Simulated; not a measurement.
# CH4, a composed functional: a self-consistent calculation at fixed positions

Program: an electronic-structure code (development build), plane waves with its own PAW datasets. The system is an isolated atom, molecule or cluster in a periodic box.

## Input

Lengths are in Å, energies in eV and positions fractional. Keys for the starting density, mixing and convergence are left out.

```yaml
crystal:
  lattice:
    - [8.445301, 0.0, 0.0]
    - [0.0, 8.696341, 0.0]
    - [0.0, 0.0, 8.712861]
  atoms:
    - { symbol: C, position: [0.49908181, 0.502944848, 0.505694821] }
    - { symbol: H, position: [0.5764336, 0.58866082, 0.543925625] }
    - { symbol: H, position: [0.567837601, 0.41133918, 0.455552878] }
    - { symbol: H, position: [0.4235664, 0.46398398, 0.589440739] }
    - { symbol: H, position: [0.432033533, 0.550525632, 0.410559261] }
kpoints:
  mp_grid: { grid: [1, 1, 1], shift: [0.0, 0.0, 0.0] }
magnetization:
  spin_polarized: false
scf:
  occupations: { method: fermi_dirac, width: 0.0102 }
  lower_state_search: "off"
hamiltonian:
  pseudopotentials: { kind: paw }
  xc:
    exchange: { pbe: { weight: 1.0, kappa: 1.194, mu: 0.1773 } }
    correlation: lda
basis:
  ecutwfc: 420
```

## Result

- Free energy: -321.7466 eV per cell, -64.3493 eV per atom (its zero depends on the PAW datasets)
- Energy extrapolated to zero smearing: -321.7466 eV per cell
- Valence electrons: 8
- k-points at the start of the run: 1
- Spin: not polarised

Electrons near each atom are the smooth valence density's integral over a sphere (radii in Å: C 1.06, H 0.66). The spheres may overlap, only waves up to 11 Å⁻¹ are summed, and the values aren't ionic charges.

| Atom | Electrons |
|---|---|
| C 1 | 4.74 |
| H 2 | 0.94 |
| H 3 | 0.90 |
| H 4 | 0.96 |
| H 5 | 0.89 |

Long-wave Fourier components of the smooth valence density, as its integral over the cell times exp(-iG·r), in electrons:

| h k l | d, Å | Re | Im |
|---|---|---|---|
| 0 0 1 | 8.713 | -7.20 | 0.13 |
| 0 1 0 | 8.696 | -7.21 | 0.15 |
| 1 0 0 | 8.445 | -7.16 | -0.02 |
| 0 1 1 | 6.155 | 6.49 | -0.27 |
| 0 1 -1 | 6.155 | 6.50 | 0.00 |
| 1 0 1 | 6.064 | 6.47 | -0.17 |
| 1 0 -1 | 6.064 | 6.46 | 0.05 |
| 1 1 0 | 6.059 | 6.47 | -0.03 |
| 1 -1 0 | 6.059 | 6.46 | 0.23 |
| 1 1 1 | 4.974 | -5.85 | 0.02 |
| 1 1 -1 | 4.974 | -5.84 | 0.17 |
| 1 -1 1 | 4.974 | -5.85 | 0.17 |
| 1 -1 -1 | 4.974 | -5.82 | -0.44 |
| 0 0 2 | 4.356 | 5.26 | -0.22 |

This state isn't known to be the ground state.
